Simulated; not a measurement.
# Mg4Hf2, PBE: a self-consistent calculation at fixed positions

Program: an electronic-structure code (development build), plane waves with its own PAW datasets. The cell is a known structure type with other elements put in, then strained and with its atoms displaced. It was generated, and needn't be a real material.

## Input

Lengths are in Å, energies in eV and positions fractional. Keys for the starting density, mixing and convergence are left out.

```yaml
crystal:
  lattice:
    - [0.008307, 3.77903, 3.761228]
    - [3.815219, 0.016623, 3.752912]
    - [3.807787, 3.763282, 0.024055]
  atoms:
    - { symbol: Mg, position: [0.640079, 0.624199, 0.612525] }
    - { symbol: Mg, position: [0.125154, 0.630982, 0.62154] }
    - { symbol: Mg, position: [0.616101, 0.63615, 0.12528] }
    - { symbol: Mg, position: [0.642892, 0.135279, 0.614172] }
    - { symbol: Hf, position: [0.00146, 0.997477, 0.994642] }
    - { symbol: Hf, position: [0.22993, 0.265719, 0.249453] }
kpoints:
  mp_grid: { grid: [4, 4, 4], shift: [0.0, 0.0, 0.5] }
magnetization:
  spin_polarized: false
scf:
  occupations: { method: fermi_dirac }
  lower_state_search: "off"
hamiltonian:
  pseudopotentials: { kind: paw }
  xc: pbe
basis:
  ecutwfc: 420
```

## Result

- Free energy: -39135.5076 eV per cell, -6522.5846 eV per atom (its zero depends on the PAW datasets)
- Energy extrapolated to zero smearing: -39135.3758 eV per cell
- Valence electrons: 92
- k-points at the start of the run: 32
- Spin: not polarised

Electrons near each atom are the smooth valence density's integral over a sphere (radii in Å: Mg 1.40, Hf 1.40). The spheres may overlap, only waves up to 11 Å⁻¹ are summed, and the values aren't ionic charges.

| Atom | Electrons |
|---|---|
| Mg 1 | 9.40 |
| Mg 2 | 9.40 |
| Mg 3 | 9.40 |
| Mg 4 | 9.40 |
| Hf 5 | 23.96 |
| Hf 6 | 23.96 |

Long-wave Fourier components of the smooth valence density, as its integral over the cell times exp(-iG·r), in electrons:

| h k l | d, Å | Re | Im |
|---|---|---|---|
| 1 1 1 | 4.374 | 7.99 | 11.0 |
| 1 0 0 | 4.361 | 13.0 | -8.59 |
| 0 1 0 | 4.348 | 7.51 | -8.71 |
| 0 0 1 | 4.337 | 8.45 | -9.68 |
| 0 1 1 | 3.807 | 1.15 | 2.91 |
| 1 0 1 | 3.763 | -0.92 | -2.08 |
| 1 1 0 | 3.745 | 0.89 | -0.52 |
| 1 1 2 | 2.677 | 31.8 | 1.15 |
| 1 -1 0 | 2.676 | 31.4 | 3.41 |
| 1 2 1 | 2.675 | 31.8 | 0.08 |
| 2 1 1 | 2.666 | 31.4 | 2.61 |
| 1 0 -1 | 2.664 | 31.4 | -1.34 |
| 0 1 -1 | 2.643 | 31.5 | -1.43 |
| 1 2 2 | 2.295 | 21.4 | -21.9 |

This state isn't known to be the ground state.
